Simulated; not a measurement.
# Cd2Ni4O8, a composed functional: a self-consistent calculation at fixed positions

Program: an electronic-structure code (development build), plane waves with its own PAW datasets. The cell is a known structure type with other elements put in, at an estimated volume. It was generated, and needn't be a real material.

## Input

Lengths are in Å, energies in eV and positions fractional. Keys for the starting density, mixing and convergence are left out.

```yaml
crystal:
  lattice:
    - [0.0, 4.236931, 4.236931]
    - [4.236931, 0.0, 4.236931]
    - [4.236931, 4.236931, 0.0]
  atoms:
    - { symbol: Cd, position: [0.0, 0.0, 0.0] }
    - { symbol: Cd, position: [0.25, 0.25, 0.25] }
    - { symbol: Ni, position: [0.625, 0.625, 0.625] }
    - { symbol: Ni, position: [0.125, 0.625, 0.625] }
    - { symbol: Ni, position: [0.625, 0.625, 0.125] }
    - { symbol: Ni, position: [0.625, 0.125, 0.625] }
    - { symbol: O, position: [0.3912, 0.3912, 0.3912] }
    - { symbol: O, position: [0.4236, 0.8588, 0.8588] }
    - { symbol: O, position: [0.3912, 0.3912, 0.8264] }
    - { symbol: O, position: [0.8588, 0.4236, 0.8588] }
    - { symbol: O, position: [0.8264, 0.3912, 0.3912] }
    - { symbol: O, position: [0.8588, 0.8588, 0.8588] }
    - { symbol: O, position: [0.3912, 0.8264, 0.3912] }
    - { symbol: O, position: [0.8588, 0.8588, 0.4236] }
kpoints:
  mp_grid: { grid: [4, 4, 4], shift: [0.0, 0.0, 0.0] }
magnetization:
  spin_polarized: false
scf:
  occupations: { method: fermi_dirac }
  lower_state_search: "off"
hamiltonian:
  pseudopotentials: { kind: paw }
  xc: { exchange: { rpw86: 0.81, rpbe: 0.19 }, correlation: lyp }
basis:
  ecutwfc: 420
```

## Result

- Free energy: -44612.6731 eV per cell, -3186.6195 eV per atom (its zero depends on the PAW datasets)
- Energy extrapolated to zero smearing: -44612.4415 eV per cell
- Valence electrons: 160
- k-points at the start of the run: 8
- Spin: not polarised

Electrons near each atom are the smooth valence density's integral over a sphere (radii in Å: Cd 1.40, Ni 1.38, O 0.95). The spheres may overlap, only waves up to 11 Å⁻¹ are summed, and the values aren't ionic charges.

| Atom | Electrons |
|---|---|
| Cd 1 | 19.08 |
| Cd 2 | 19.08 |
| Ni 3 | 18.10 |
| Ni 4 | 18.10 |
| Ni 5 | 18.10 |
| Ni 6 | 18.10 |
| O 7 | 5.67 |
| O 8 | 5.67 |
| O 9 | 5.67 |
| O 10 | 5.67 |
| O 11 | 5.67 |
| O 12 | 5.67 |
| O 13 | 5.67 |
| O 14 | 5.67 |

Long-wave Fourier components of the smooth valence density, as its integral over the cell times exp(-iG·r), in electrons:

| h k l | d, Å | Re | Im |
|---|---|---|---|
| 0 0 1 | 4.892 | -10.2 | 10.2 |
| 0 1 0 | 4.892 | -10.2 | 10.2 |
| 1 0 0 | 4.892 | -10.2 | 10.2 |
| 1 1 1 | 4.892 | -10.2 | -10.2 |
| 1 2 1 | 2.996 | 28.3 | 0.00 |
| 2 1 1 | 2.996 | 28.3 | 0.00 |
| 0 1 -1 | 2.996 | 28.3 | 0.00 |
| 1 0 -1 | 2.996 | 28.3 | 0.00 |
| 1 1 2 | 2.996 | 28.3 | 0.00 |
| 1 -1 0 | 2.996 | 28.3 | 0.00 |
| 0 1 2 | 2.555 | 28.3 | 28.3 |
| 0 2 1 | 2.555 | 28.3 | 28.3 |
| 1 0 2 | 2.555 | 28.3 | 28.3 |
| 1 1 -1 | 2.555 | 28.3 | -28.3 |

This state isn't known to be the ground state.
